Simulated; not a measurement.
# S8PbMo6, LDA: a self-consistent calculation at fixed positions

Program: an electronic-structure code (development build), plane waves with its own PAW datasets. The cell is strained, with displaced atoms. It was generated, and needn't be a real material.

## Input

Lengths are in Å, energies in eV and positions fractional. Keys for the starting density, mixing and convergence are left out.

```yaml
crystal:
  lattice:
    - [4.993381, 2.876207, 3.935414]
    - [-4.728066, 2.671329, 3.758123]
    - [-0.044772, -5.311764, 3.682622]
  atoms:
    - { symbol: S, position: [0.216832, 0.244663, 0.242252] }
    - { symbol: S, position: [0.789414, 0.745363, 0.765279] }
    - { symbol: S, position: [0.385721, 0.119716, 0.775334] }
    - { symbol: S, position: [0.759623, 0.399618, 0.114327] }
    - { symbol: S, position: [0.120772, 0.737625, 0.377267] }
    - { symbol: S, position: [0.605261, 0.879125, 0.246019] }
    - { symbol: S, position: [0.253385, 0.608617, 0.873809] }
    - { symbol: S, position: [0.851858, 0.258345, 0.635585] }
    - { symbol: Pb, position: [0.980711, 0.002102, 0.991805] }
    - { symbol: Mo, position: [0.230612, 0.405035, 0.564352] }
    - { symbol: Mo, position: [0.558024, 0.226754, 0.395681] }
    - { symbol: Mo, position: [0.413091, 0.57052, 0.238492] }
    - { symbol: Mo, position: [0.78744, 0.58702, 0.44755] }
    - { symbol: Mo, position: [0.427686, 0.73855, 0.574982] }
    - { symbol: Mo, position: [0.582836, 0.435394, 0.776895] }
kpoints:
  mp_grid: { grid: [3, 3, 3], shift: [0.5, 0.5, 0.5] }
magnetization:
  spin_polarized: false
scf:
  occupations: { method: fermi_dirac }
  lower_state_search: "off"
hamiltonian:
  pseudopotentials: { kind: paw }
  xc: lda
basis:
  ecutwfc: 420
```

## Result

- Free energy: -47623.8702 eV per cell, -3174.9247 eV per atom (its zero depends on the PAW datasets)
- Energy extrapolated to zero smearing: -47623.7622 eV per cell
- Valence electrons: 146
- k-points at the start of the run: 14
- Spin: not polarised

Electrons near each atom are the smooth valence density's integral over a sphere (radii in Å: S 1.32, Pb 1.40, Mo 1.40). The spheres may overlap, only waves up to 11 Å⁻¹ are summed, and the values aren't ionic charges.

| Atom | Electrons |
|---|---|
| S 1 | 5.44 |
| S 2 | 5.48 |
| S 3 | 5.26 |
| S 4 | 5.35 |
| S 5 | 5.38 |
| S 6 | 5.39 |
| S 7 | 5.42 |
| S 8 | 5.38 |
| Pb 9 | 11.89 |
| Mo 10 | 12.87 |
| Mo 11 | 12.64 |
| Mo 12 | 12.91 |
| Mo 13 | 12.78 |
| Mo 14 | 12.92 |
| Mo 15 | 12.86 |

Long-wave Fourier components of the smooth valence density, as its integral over the cell times exp(-iG·r), in electrons:

| h k l | d, Å | Re | Im |
|---|---|---|---|
| 1 0 0 | 6.974 | -26.2 | 0.18 |
| 0 1 0 | 6.602 | -31.2 | 0.03 |
| 0 0 1 | 6.462 | -26.2 | -0.08 |
| 1 -1 0 | 4.855 | 17.2 | 0.85 |
| 1 0 -1 | 4.794 | 17.7 | 0.93 |
| 1 1 0 | 4.736 | 19.1 | 2.57 |
| 1 0 1 | 4.688 | 16.3 | 4.49 |
| 0 1 -1 | 4.627 | 18.9 | -0.15 |
| 0 1 1 | 4.609 | 21.7 | -3.45 |
| 1 -1 -1 | 3.906 | 9.57 | -2.74 |
| 1 -1 1 | 3.858 | 13.0 | 2.28 |
| 1 1 -1 | 3.853 | 11.8 | -2.10 |
| 1 1 1 | 3.788 | 19.4 | 1.68 |
| 2 0 0 | 3.487 | 0.55 | 5.97 |

This state isn't known to be the ground state.
